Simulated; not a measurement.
# ThCl6Cs2, a composed functional: a self-consistent calculation at fixed positions

Program: an electronic-structure code (development build), plane waves with its own PAW datasets. The cell is strained, with displaced atoms. It was generated, and needn't be a real material.

## Input

Lengths are in Å, energies in eV and positions fractional. Keys for the starting density, mixing and convergence are left out.

```yaml
crystal:
  lattice:
    - [7.801868, -0.00456, 0.067543]
    - [-3.904883, 6.641116, 0.006259]
    - [0.053562, 0.036655, 6.201859]
  atoms:
    - { symbol: Th, position: [0.010765, 0.00934, 0.997601] }
    - { symbol: Cl, position: [0.178961, 0.8209, 0.29447] }
    - { symbol: Cl, position: [0.172373, 0.373682, 0.22536] }
    - { symbol: Cl, position: [0.638818, 0.835033, 0.253512] }
    - { symbol: Cl, position: [0.832867, 0.183368, 0.764269] }
    - { symbol: Cl, position: [0.323195, 0.185815, 0.734405] }
    - { symbol: Cl, position: [0.856359, 0.630997, 0.777509] }
    - { symbol: Cs, position: [0.337714, 0.699522, 0.746052] }
    - { symbol: Cs, position: [0.628355, 0.335838, 0.198309] }
kpoints:
  mp_grid: { grid: [3, 3, 3], shift: [0.0, 0.5, 0.0] }
magnetization:
  spin_polarized: false
scf:
  occupations: { method: fermi_dirac }
  lower_state_search: "off"
hamiltonian:
  pseudopotentials: { kind: paw }
  xc: { exchange: { b88: 0.66, pbe: 0.34 }, correlation: lyp }
basis:
  ecutwfc: 420
```

## Result

- Free energy: -31130.4152 eV per cell, -3458.9350 eV per atom (its zero depends on the PAW datasets)
- Energy extrapolated to zero smearing: -31130.4152 eV per cell
- Valence electrons: 72
- k-points at the start of the run: 14
- Spin: not polarised

Electrons near each atom are the smooth valence density's integral over a sphere (radii in Å: Th 1.40, Cl 1.28, Cs 1.40). The spheres may overlap, only waves up to 11 Å⁻¹ are summed, and the values aren't ionic charges.

| Atom | Electrons |
|---|---|
| Th 1 | 8.36 |
| Cl 2 | 6.17 |
| Cl 3 | 6.19 |
| Cl 4 | 6.18 |
| Cl 5 | 6.20 |
| Cl 6 | 6.24 |
| Cl 7 | 6.20 |
| Cs 8 | 6.67 |
| Cs 9 | 6.67 |

Long-wave Fourier components of the smooth valence density, as its integral over the cell times exp(-iG·r), in electrons:

| h k l | d, Å | Re | Im |
|---|---|---|---|
| 1 -1 0 | 6.730 | 4.01 | -0.31 |
| 1 0 0 | 6.722 | 6.38 | -3.12 |
| 0 1 0 | 6.638 | 5.45 | -0.12 |
| 0 0 1 | 6.201 | 10.7 | 0.54 |
| 1 0 1 | 4.606 | 5.63 | 6.13 |
| 1 -1 1 | 4.580 | 8.98 | -1.12 |
| 0 1 1 | 4.559 | 5.82 | -2.86 |
| 1 -1 -1 | 4.540 | 5.05 | 0.92 |
| 1 0 -1 | 4.511 | 7.34 | -0.17 |
| 0 1 -1 | 4.505 | 2.05 | -3.73 |
| 2 -1 0 | 3.901 | 4.54 | -1.34 |
| 1 -2 0 | 3.852 | 5.73 | 6.12 |
| 1 1 0 | 3.847 | 5.07 | -0.79 |
| 2 -2 0 | 3.365 | -12.4 | -2.09 |

This state isn't known to be the ground state.
